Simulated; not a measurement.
# F4Cu4CoO3H4, PBE: a self-consistent calculation at fixed positions

Program: an electronic-structure code (development build), plane waves with its own PAW datasets. The cell is a crystal's, with a point defect. It was generated, and needn't be a real material.

## Input

Lengths are in Å, energies in eV and positions fractional. Keys for the starting density, mixing and convergence are left out.

```yaml
crystal:
  lattice:
    - [5.368234, 0.015073, 0.012924]
    - [0.018129, 6.451306, -0.012756]
    - [-1.988056, -0.014965, 4.741709]
  atoms:
    - { symbol: F, position: [0.375827, 0.380528, 0.746281] }
    - { symbol: F, position: [0.13972, 0.866896, 0.250862] }
    - { symbol: F, position: [0.641896, 0.628745, 0.273058] }
    - { symbol: F, position: [0.872887, 0.115201, 0.747194] }
    - { symbol: Cu, position: [0.266243, 0.120901, 0.003035], spin: 1.0 }
    - { symbol: Cu, position: [0.242842, 0.625841, 0.985097], spin: 1.0 }
    - { symbol: Cu, position: [0.729818, 0.862681, 0.014423], spin: -1.0 }
    - { symbol: Cu, position: [0.752608, 0.363738, 0.980241], spin: 1.0 }
    - { symbol: Co, position: [0.154685, 0.381624, 0.171229], spin: -3.0 }
    - { symbol: O, position: [0.337883, 0.868877, 0.834348] }
    - { symbol: O, position: [0.848429, 0.64337, 0.816512] }
    - { symbol: O, position: [0.66064, 0.143222, 0.182308] }
    - { symbol: H, position: [0.223972, 0.367176, 0.397441] }
    - { symbol: H, position: [0.279106, 0.849939, 0.610315] }
    - { symbol: H, position: [0.785462, 0.631835, 0.624131] }
    - { symbol: H, position: [0.727482, 0.127891, 0.381421] }
kpoints:
  mp_grid: { grid: [4, 3, 4], shift: [0.5, 0.0, 0.5] }
magnetization:
  spin_polarized: true
scf:
  occupations: { method: fermi_dirac }
hamiltonian:
  pseudopotentials: { kind: paw }
  xc: pbe
total_charge: 1
basis:
  ecutwfc: 420
```

## Result

- Free energy: -36621.7851 eV per cell, -2288.8616 eV per atom (its zero depends on the PAW datasets)
- Energy extrapolated to zero smearing: -36621.6669 eV per cell
- Valence electrons: 142
- k-points at the start of the run: 24
- Spin: collinear
- Total spin moment of the cell: about -1.3 μB

Electrons near each atom are the smooth valence density's integral over a sphere (radii in Å: F 0.96, Cu 1.40, Co 1.39, O 0.95, H 0.66). The spheres may overlap, only waves up to 11 Å⁻¹ are summed, and the values aren't ionic charges. The spin moments are the program's own, from other spheres that don't overlap.

| Atom | Electrons | Spin moment, μB |
|---|---|---|
| F 1 | 6.66 | -0.01 |
| F 2 | 6.64 | 0.05 |
| F 3 | 6.64 | 0.00 |
| F 4 | 6.64 | -0.01 |
| Cu 5 | 18.94 | -0.26 |
| Cu 6 | 19.11 | -0.31 |
| Cu 7 | 18.60 | 0.67 |
| Cu 8 | 19.05 | -0.25 |
| Co 9 | 17.72 | -0.80 |
| O 10 | 5.80 | 0.03 |
| O 11 | 5.86 | 0.00 |
| O 12 | 5.84 | 0.02 |
| H 13 | 1.26 | 0.01 |
| H 14 | 0.80 | 0.00 |
| H 15 | 1.19 | 0.00 |
| H 16 | 1.08 | 0.00 |

Long-wave Fourier components of the smooth valence density, as its integral over the cell times exp(-iG·r), in electrons:

| h k l | d, Å | Re | Im |
|---|---|---|---|
| 0 1 0 | 6.451 | -7.52 | -5.19 |
| 1 0 0 | 4.956 | 3.14 | -7.99 |
| 0 0 1 | 4.747 | 77.2 | -6.57 |
| 1 0 -1 | 4.368 | 6.43 | -0.97 |
| 1 1 0 | 3.937 | -7.20 | 2.53 |
| 1 -1 0 | 3.923 | 1.18 | 8.15 |
| 0 1 -1 | 3.830 | -0.41 | -5.66 |
| 0 1 1 | 3.816 | -3.83 | 0.26 |
| 1 1 -1 | 3.628 | -10.1 | -10.7 |
| 1 -1 -1 | 3.605 | -14.3 | 6.43 |
| 0 2 0 | 3.226 | -5.26 | 8.39 |
| 1 0 1 | 2.914 | -4.91 | -7.92 |
| 1 2 0 | 2.708 | -16.6 | -3.11 |
| 1 -2 0 | 2.699 | 18.2 | -9.11 |

This state isn't known to be the ground state.
